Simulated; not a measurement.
# Cs2O4ISm, r2SCAN +U: a self-consistent calculation at fixed positions

Program: an electronic-structure code (development build), plane waves with its own PAW datasets. The cell is a known structure type with other elements put in, at an estimated volume. It was generated, and needn't be a real material.

## Input

Lengths are in Å, energies in eV and positions fractional. Keys for the starting density, mixing and convergence are left out.

```yaml
crystal:
  lattice:
    - [4.196714, 0.0, 0.0]
    - [0.0, 4.196714, 0.0]
    - [0.0, 0.0, 10.225648]
  atoms:
    - { symbol: Cs, position: [0.5, 0.5, 0.7386] }
    - { symbol: Cs, position: [0.5, 0.5, 0.2614] }
    - { symbol: O, position: [0.5, 0.0, 0.855] }
    - { symbol: O, position: [0.0, 0.5, 0.855] }
    - { symbol: O, position: [0.5, 0.0, 0.145] }
    - { symbol: O, position: [0.0, 0.5, 0.145] }
    - { symbol: I, position: [0.0, 0.0, 0.5] }
    - { symbol: Sm, position: [0.0, 0.0, 0.0], spin: 5.0 }
kpoints:
  mp_grid: { grid: [4, 4, 2], shift: [0.5, 0.5, 0.0] }
magnetization:
  spin_polarized: true
scf:
  occupations: { method: fermi_dirac }
hamiltonian:
  pseudopotentials: { kind: paw }
  xc: r2scan
  hubbard:
    projectors: all-electron-ortho-atomic
    sites: [{ species: Sm, l: f, u_eff: 5.74 }]
    double_counting: amf
basis:
  ecutwfc: 500
```

## Result

- Free energy: -29436.1496 eV per cell, -3679.5187 eV per atom (its zero depends on the PAW datasets)
- Energy extrapolated to zero smearing: -29436.1086 eV per cell
- Valence electrons: 75
- k-points at the start of the run: 16 (the crystal's symmetry wasn't imposed)
- Spin: collinear
- Total spin moment of the cell: about 4.9 μB

Electrons near each atom are the smooth valence density's integral over a sphere (radii in Å: Cs 1.40, O 0.95, I 1.40, Sm 1.40). The spheres may overlap, only waves up to 11 Å⁻¹ are summed, and the values aren't ionic charges. The spin moments are the program's own, from other spheres that don't overlap.

| Atom | Electrons | Spin moment, μB |
|---|---|---|
| Cs 1 | 6.80 | 0.21 |
| Cs 2 | 6.80 | 0.21 |
| O 3 | 5.50 | 0.75 |
| O 4 | 5.50 | 0.75 |
| O 5 | 5.50 | 0.75 |
| O 6 | 5.50 | 0.75 |
| I 7 | 15.06 | 0.30 |
| Sm 8 | 13.39 | 0.93 |

Eigenvalues of the Hubbard occupation matrices (spin up; spin down):

- Sm 8 4f: 0.00 0.01 0.01 0.03 1.00 1.00 1.00; 0.00 0.00 0.01 0.01 0.07 1.00 1.00

Long-wave Fourier components of the smooth valence density, as its integral over the cell times exp(-iG·r), in electrons:

| h k l | d, Å | Re | Im |
|---|---|---|---|
| 0 0 1 | 10.226 | 11.9 | 0.00 |
| 0 0 2 | 5.113 | 8.91 | 0.00 |
| 0 1 0 | 4.197 | 14.1 | 0.00 |
| 1 0 0 | 4.197 | 14.1 | 0.00 |
| 0 1 1 | 3.882 | -0.96 | 0.00 |
| 0 1 -1 | 3.882 | -0.95 | 0.00 |
| 1 0 1 | 3.882 | -0.96 | 0.00 |
| 1 0 -1 | 3.882 | -0.95 | 0.00 |
| 0 0 3 | 3.409 | -17.6 | 0.00 |
| 0 1 2 | 3.244 | 26.8 | 0.00 |
| 0 1 -2 | 3.244 | 26.8 | 0.00 |
| 1 0 2 | 3.244 | 26.8 | 0.00 |
| 1 0 -2 | 3.244 | 26.8 | 0.00 |
| 1 1 0 | 2.967 | 6.36 | 0.00 |

A later search on this cell and these settings reached a lower state, so the state above isn't the ground state. An open f shell has many self-consistent states, and a run often ends in a higher one.
